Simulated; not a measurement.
# Sn8I3In, PBE: a self-consistent calculation at fixed positions

Program: an electronic-structure code (development build), plane waves with its own PAW datasets. The cell is a crystal's, with a point defect. It was generated, and needn't be a real material.

## Input

Lengths are in Å, energies in eV and positions fractional. Keys for the starting density, mixing and convergence are left out.

```yaml
crystal:
  lattice:
    - [7.087285, -0.103907, 0.048934]
    - [0.938053, 7.201217, 0.129808]
    - [1.024255, 0.20259, 7.846358]
  atoms:
    - { symbol: Sn, position: [0.508725, 0.228279, 0.918427] }
    - { symbol: I, position: [0.494549, 0.753942, 0.077734] }
    - { symbol: Sn, position: [0.830305, 0.221534, 0.487521] }
    - { symbol: Sn, position: [0.164379, 0.773521, 0.506453] }
    - { symbol: Sn, position: [0.724227, 0.696124, 0.437889] }
    - { symbol: Sn, position: [0.282411, 0.295949, 0.565783] }
    - { symbol: In, position: [0.991338, 0.500465, 0.502982] }
    - { symbol: I, position: [0.006651, 0.992805, 0.004661] }
    - { symbol: I, position: [0.663664, 0.228188, 0.163951] }
    - { symbol: Sn, position: [0.343949, 0.765413, 0.834533] }
    - { symbol: Sn, position: [0.115002, 0.460423, 0.204395] }
    - { symbol: Sn, position: [0.887255, 0.534756, 0.795995] }
kpoints:
  mp_grid: { grid: [3, 3, 3], shift: [0.5, 0.5, 0.5] }
magnetization:
  spin_polarized: false
scf:
  occupations: { method: fermi_dirac }
  lower_state_search: "off"
hamiltonian:
  pseudopotentials: { kind: paw }
  xc: pbe
basis:
  ecutwfc: 420
```

## Result

- Free energy: -76316.8608 eV per cell, -6359.7384 eV per atom (its zero depends on the PAW datasets)
- Energy extrapolated to zero smearing: -76316.7471 eV per cell
- Valence electrons: 176
- k-points at the start of the run: 14
- Spin: not polarised

Electrons near each atom are the smooth valence density's integral over a sphere (radii in Å: Sn 1.40, I 1.40, In 1.40). The spheres may overlap, only waves up to 11 Å⁻¹ are summed, and the values aren't ionic charges.

| Atom | Electrons |
|---|---|
| Sn 1 | 12.32 |
| I 2 | 15.31 |
| Sn 3 | 12.25 |
| Sn 4 | 12.24 |
| Sn 5 | 12.32 |
| Sn 6 | 12.20 |
| In 7 | 12.69 |
| I 8 | 15.10 |
| I 9 | 15.32 |
| Sn 10 | 12.41 |
| Sn 11 | 12.24 |
| Sn 12 | 12.30 |

Long-wave Fourier components of the smooth valence density, as its integral over the cell times exp(-iG·r), in electrons:

| h k l | d, Å | Re | Im |
|---|---|---|---|
| 0 0 1 | 7.834 | 1.44 | -3.86 |
| 0 1 0 | 7.208 | -18.8 | 0.45 |
| 1 0 0 | 6.982 | 11.0 | 3.04 |
| 1 0 1 | 5.586 | -15.1 | 1.22 |
| 0 1 1 | 5.427 | 17.1 | 0.90 |
| 1 1 0 | 5.309 | 3.50 | -1.17 |
| 0 1 -1 | 5.189 | 31.5 | 2.37 |
| 1 0 -1 | 4.905 | -40.5 | -1.24 |
| 1 -1 0 | 4.765 | -29.4 | 0.09 |
| 1 1 1 | 4.692 | 31.0 | -4.92 |
| 1 -1 1 | 4.182 | 21.2 | 3.93 |
| 1 1 -1 | 4.148 | 16.6 | 1.59 |
| 1 -1 -1 | 3.968 | -14.4 | 1.38 |
| 0 0 2 | 3.917 | 39.6 | -4.55 |

This state isn't known to be the ground state.
